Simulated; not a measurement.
# O8Hg2C2, PBE: a self-consistent calculation at fixed positions

Program: an electronic-structure code (development build), plane waves with its own PAW datasets. The cell is a known structure type with other elements put in, at an estimated volume. It was generated, and needn't be a real material.

## Input

Lengths are in Å, energies in eV and positions fractional. Keys for the starting density, mixing and convergence are left out.

```yaml
crystal:
  lattice:
    - [0.0, 5.008435, 0.0]
    - [5.008435, 0.0, 0.0]
    - [2.504217, 2.504217, -5.420153]
  atoms:
    - { symbol: O, position: [0.235, 0.345, 0.81] }
    - { symbol: O, position: [0.095, 0.205, 0.31] }
    - { symbol: O, position: [0.955, 0.845, 0.81] }
    - { symbol: O, position: [0.595, 0.485, 0.31] }
    - { symbol: O, position: [0.515, 0.905, 0.69] }
    - { symbol: O, position: [0.655, 0.045, 0.19] }
    - { symbol: O, position: [0.795, 0.405, 0.69] }
    - { symbol: O, position: [0.155, 0.765, 0.19] }
    - { symbol: Hg, position: [0.5, 0.5, 0.0] }
    - { symbol: Hg, position: [0.25, 0.75, 0.5] }
    - { symbol: C, position: [0.0, 0.0, 0.0] }
    - { symbol: C, position: [0.75, 0.25, 0.5] }
kpoints:
  mp_grid: { grid: [4, 4, 4], shift: [0.0, 0.0, 0.5] }
magnetization:
  spin_polarized: false
scf:
  occupations: { method: gaussian, width: 0.049 }
  lower_state_search: "off"
hamiltonian:
  pseudopotentials: { kind: paw }
  xc: pbe
basis:
  ecutwfc: 420
```

## Result

- Free energy: -32638.7191 eV per cell, -2719.8933 eV per atom (its zero depends on the PAW datasets)
- Energy extrapolated to zero smearing: -32638.7113 eV per cell
- Valence electrons: 96
- k-points at the start of the run: 12
- Spin: not polarised

Electrons near each atom are the smooth valence density's integral over a sphere (radii in Å: O 0.95, Hg 1.40, C 1.06). The spheres may overlap, only waves up to 11 Å⁻¹ are summed, and the values aren't ionic charges.

| Atom | Electrons |
|---|---|
| O 1 | 5.41 |
| O 2 | 5.41 |
| O 3 | 5.41 |
| O 4 | 5.41 |
| O 5 | 5.41 |
| O 6 | 5.41 |
| O 7 | 5.41 |
| O 8 | 5.41 |
| Hg 9 | 18.53 |
| Hg 10 | 18.53 |
| C 11 | 3.22 |
| C 12 | 3.22 |

Long-wave Fourier components of the smooth valence density, as its integral over the cell times exp(-iG·r), in electrons:

| h k l | d, Å | Re | Im |
|---|---|---|---|
| 0 1 0 | 4.547 | -11.2 | 11.2 |
| 1 0 0 | 4.547 | -11.2 | -11.2 |
| 0 1 1 | 4.547 | -11.2 | -11.2 |
| 1 0 1 | 4.547 | -11.2 | 11.2 |
| 1 1 0 | 2.965 | 28.3 | 0.00 |
| 1 -1 1 | 2.965 | 28.3 | 0.00 |
| 1 -1 -1 | 2.965 | 28.3 | 0.00 |
| 1 1 2 | 2.965 | 28.3 | 0.00 |
| 0 1 2 | 2.930 | -6.21 | 6.21 |
| 0 1 -1 | 2.930 | -6.21 | -6.21 |
| 1 0 2 | 2.930 | -6.21 | -6.21 |
| 1 0 -1 | 2.930 | -6.21 | 6.21 |
| 0 0 2 | 2.710 | 2.69 | 0.00 |
| 0 2 1 | 2.504 | 6.18 | 0.00 |

This state isn't known to be the ground state.
